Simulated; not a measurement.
# Co2Cr2, PBE with spin-orbit coupling: a self-consistent calculation at fixed positions

Program: an electronic-structure code (development build), plane waves with its own PAW datasets. The cell is a known structure type with other elements put in, at an estimated volume. It was generated, and needn't be a real material.

## Input

Lengths are in Å, energies in eV and positions fractional. Keys for the starting density, mixing and convergence are left out.

```yaml
crystal:
  lattice:
    - [5.958064, 0.0, 0.0]
    - [0.0, 2.979032, 0.0]
    - [0.0, 0.0, 2.979032]
  atoms:
    - { symbol: Co, position: [0.0, 0.0, 0.0], spin: 3, spin_axis: [-0.31721, -0.70613, -0.63306] }
    - { symbol: Co, position: [0.5, 0.0, 0.0], spin: 3, spin_axis: [-0.31721, -0.70613, -0.63306] }
    - { symbol: Cr, position: [0.25, 0.5, 0.5], spin: 3, spin_axis: [-0.31721, -0.70613, -0.63306] }
    - { symbol: Cr, position: [0.75, 0.5, 0.5], spin: 3, spin_axis: [-0.31721, -0.70613, -0.63306] }
kpoints:
  mp_grid: { grid: [3, 6, 6], shift: [0.5, 0.0, 0.0] }
magnetization:
  noncollinear: true
  spin_orbit: true
scf:
  occupations: { method: fermi_dirac }
hamiltonian:
  pseudopotentials: { kind: paw_fr }
  xc: pbe
basis:
  ecutwfc: 420
```

## Result

- Free energy: -17007.4840 eV per cell, -4251.8710 eV per atom (its zero depends on the PAW datasets)
- Energy extrapolated to zero smearing: -17007.4242 eV per cell
- Valence electrons: 62
- k-points at the start of the run: 56
- Spin: spinor wavefunctions
- Total spin moment of the cell: about (-1.9, -4.3, -3.9) μB

Electrons near each atom are the smooth valence density's integral over a sphere (radii in Å: Co 1.39, Cr 1.40). The spheres may overlap, only waves up to 11 Å⁻¹ are summed, and the values aren't ionic charges. The spin moments are the program's own, under a smooth weight round each atom that overlaps its neighbours', so an atom can show some of a neighbour's spin and they needn't add up to the total.

| Atom | Electrons | Spin moment (x, y, z), μB |
|---|---|---|
| Co 1 | 16.76 | -0.38, -0.83, -0.75 |
| Co 2 | 16.76 | -0.38, -0.83, -0.75 |
| Cr 3 | 13.43 | -0.54, -1.21, -1.08 |
| Cr 4 | 13.43 | -0.54, -1.21, -1.08 |

Long-wave Fourier components of the smooth valence density, as the integral over the cell of the density times exp(-iG·r), in electrons:

| h k l | d, Å | Re | Im |
|---|---|---|---|
| 0 0 1 | 2.979 | 6.46 | 0.00 |
| 0 1 0 | 2.979 | 6.46 | 0.00 |
| 2 0 0 | 2.979 | 6.46 | 0.00 |
| 0 1 1 | 2.107 | 33.7 | 0.00 |
| 0 1 -1 | 2.107 | 33.7 | 0.00 |
| 2 0 1 | 2.107 | 33.7 | 0.00 |
| 2 0 -1 | 2.107 | 33.7 | 0.00 |
| 2 1 0 | 2.107 | 33.7 | 0.00 |
| 2 -1 0 | 2.107 | 33.7 | 0.00 |
| 2 1 1 | 1.720 | 5.52 | 0.00 |
| 2 1 -1 | 1.720 | 5.52 | 0.00 |
| 2 -1 1 | 1.720 | 5.52 | 0.00 |
| 2 -1 -1 | 1.720 | 5.52 | 0.00 |
| 0 0 2 | 1.490 | 22.9 | 0.00 |

This state isn't known to be the ground state.
